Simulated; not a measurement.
# F6GaYRb2, r2SCAN: a self-consistent calculation at fixed positions

Program: an electronic-structure code (development build), plane waves with its own PAW datasets. The cell is a known structure type with other elements put in, at an estimated volume. It was generated, and needn't be a real material.

## Input

Lengths are in Å, energies in eV and positions fractional. Keys for the starting density, mixing and convergence are left out.

```yaml
crystal:
  lattice:
    - [0.0, 4.459859, 4.459859]
    - [4.459859, 0.0, 4.459859]
    - [4.459859, 4.459859, 0.0]
  atoms:
    - { symbol: F, position: [0.756, 0.244, 0.244] }
    - { symbol: F, position: [0.244, 0.756, 0.244] }
    - { symbol: F, position: [0.244, 0.756, 0.756] }
    - { symbol: F, position: [0.756, 0.244, 0.756] }
    - { symbol: F, position: [0.244, 0.244, 0.756] }
    - { symbol: F, position: [0.756, 0.756, 0.244] }
    - { symbol: Ga, position: [0.5, 0.5, 0.5] }
    - { symbol: "Y", position: [0.0, 0.0, 0.0] }
    - { symbol: Rb, position: [0.25, 0.25, 0.25] }
    - { symbol: Rb, position: [0.75, 0.75, 0.75] }
kpoints:
  mp_grid: { grid: [4, 4, 4], shift: [0.0, 0.0, 0.0] }
magnetization:
  spin_polarized: false
scf:
  occupations: { method: fermi_dirac, width: 0.0805 }
  lower_state_search: "off"
hamiltonian:
  pseudopotentials: { kind: paw }
  xc: r2scan
basis:
  ecutwfc: 500
```

## Result

- Free energy: -19078.9031 eV per cell, -1907.8903 eV per atom (its zero depends on the PAW datasets)
- Energy extrapolated to zero smearing: -19078.9031 eV per cell
- Valence electrons: 84
- k-points at the start of the run: 8
- Spin: not polarised

Electrons near each atom are the smooth valence density's integral over a sphere (radii in Å: F 0.96, Ga 1.40, Y 1.40, Rb 1.40). The spheres may overlap, only waves up to 11 Å⁻¹ are summed, and the values aren't ionic charges.

| Atom | Electrons |
|---|---|
| F 1 | 6.74 |
| F 2 | 6.74 |
| F 3 | 6.74 |
| F 4 | 6.74 |
| F 5 | 6.74 |
| F 6 | 6.74 |
| Ga 7 | 11.77 |
| Y 8 | 9.04 |
| Rb 9 | 7.45 |
| Rb 10 | 7.45 |

Long-wave Fourier components of the smooth valence density, as its integral over the cell times exp(-iG·r), in electrons:

| h k l | d, Å | Re | Im |
|---|---|---|---|
| 0 0 1 | 5.150 | -1.73 | 0.00 |
| 0 1 0 | 5.150 | -1.73 | 0.00 |
| 1 0 0 | 5.150 | -1.73 | 0.00 |
| 1 1 1 | 5.150 | -1.73 | 0.00 |
| 0 1 1 | 4.460 | 18.8 | 0.00 |
| 1 0 1 | 4.460 | 18.8 | 0.00 |
| 1 1 0 | 4.460 | 18.8 | 0.00 |
| 0 1 -1 | 3.154 | 12.4 | 0.00 |
| 1 0 -1 | 3.154 | 12.4 | 0.00 |
| 1 1 2 | 3.154 | 12.4 | 0.00 |
| 1 2 1 | 3.154 | 12.4 | 0.00 |
| 1 -1 0 | 3.154 | 12.4 | 0.00 |
| 2 1 1 | 3.154 | 12.4 | 0.00 |
| 0 1 2 | 2.689 | -4.31 | 0.00 |

This state isn't known to be the ground state.
